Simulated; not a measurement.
# Ge6Mn6Ni, r2SCAN: a self-consistent calculation at fixed positions

Program: an electronic-structure code (development build), plane waves with its own PAW datasets. The cell is a known structure type with other elements put in, at an estimated volume. It was generated, and needn't be a real material.

## Input

Lengths are in Å, energies in eV and positions fractional. Keys for the starting density, mixing and convergence are left out.

```yaml
crystal:
  lattice:
    - [2.536276, 4.392956, 0.0]
    - [-2.536276, 4.392956, 0.0]
    - [0.0, 0.0, 7.917655]
  atoms:
    - { symbol: Ge, position: [0.0, 0.0, 0.159] }
    - { symbol: Ge, position: [0.0, 0.0, 0.841] }
    - { symbol: Ge, position: [0.3333, 0.3334, 0.0] }
    - { symbol: Ge, position: [0.6666, 0.6667, 0.0] }
    - { symbol: Mn, position: [0.5, 0.5, 0.25] }
    - { symbol: Mn, position: [0.5, 0.0, 0.25] }
    - { symbol: Mn, position: [0.0, 0.5, 0.25] }
    - { symbol: Mn, position: [0.0, 0.5, 0.75] }
    - { symbol: Mn, position: [0.5, 0.0, 0.75] }
    - { symbol: Mn, position: [0.5, 0.5, 0.75] }
    - { symbol: Ni, position: [0.0, 0.0, 0.5] }
    - { symbol: Ge, position: [0.3333, 0.3334, 0.5] }
    - { symbol: Ge, position: [0.6666, 0.6667, 0.5] }
kpoints:
  mp_grid: { grid: [4, 4, 3], shift: [0.0, 0.0, 0.5] }
magnetization:
  spin_polarized: false
scf:
  occupations: { method: fermi_dirac }
  lower_state_search: "off"
hamiltonian:
  pseudopotentials: { kind: paw }
  xc: r2scan
basis:
  ecutwfc: 500
```

## Result

- Free energy: -55082.4281 eV per cell, -4237.1099 eV per atom (its zero depends on the PAW datasets)
- Energy extrapolated to zero smearing: -55082.1088 eV per cell
- Valence electrons: 192
- k-points at the start of the run: 14
- Spin: not polarised

Electrons near each atom are the smooth valence density's integral over a sphere (radii in Å: Ge 1.40, Mn 1.40, Ni 1.38). The spheres may overlap, only waves up to 11 Å⁻¹ are summed, and the values aren't ionic charges.

| Atom | Electrons |
|---|---|
| Ge 1 | 13.16 |
| Ge 2 | 13.16 |
| Ge 3 | 13.43 |
| Ge 4 | 13.43 |
| Mn 5 | 15.03 |
| Mn 6 | 15.03 |
| Mn 7 | 15.03 |
| Mn 8 | 15.03 |
| Mn 9 | 15.03 |
| Mn 10 | 15.03 |
| Ni 11 | 17.22 |
| Ge 12 | 13.37 |
| Ge 13 | 13.37 |

Long-wave Fourier components of the smooth valence density, as its integral over the cell times exp(-iG·r), in electrons:

| h k l | d, Å | Re | Im |
|---|---|---|---|
| 0 0 1 | 7.918 | -3.00 | 0.00 |
| 0 1 0 | 4.393 | -9.33 | 0.01 |
| 1 0 0 | 4.393 | -9.33 | -0.01 |
| 1 1 0 | 4.393 | -9.32 | 0.00 |
| 0 0 2 | 3.959 | -21.9 | 0.00 |
| 0 1 1 | 3.841 | -3.19 | 0.00 |
| 0 1 -1 | 3.841 | -3.19 | 0.00 |
| 1 0 1 | 3.841 | -3.19 | 0.00 |
| 1 0 -1 | 3.841 | -3.19 | 0.00 |
| 1 1 1 | 3.841 | -3.19 | 0.00 |
| 1 1 -1 | 3.841 | -3.19 | 0.00 |
| 0 1 2 | 2.941 | 7.15 | 0.01 |
| 0 1 -2 | 2.941 | 7.15 | 0.01 |
| 1 0 2 | 2.941 | 7.15 | -0.01 |

This state isn't known to be the ground state.
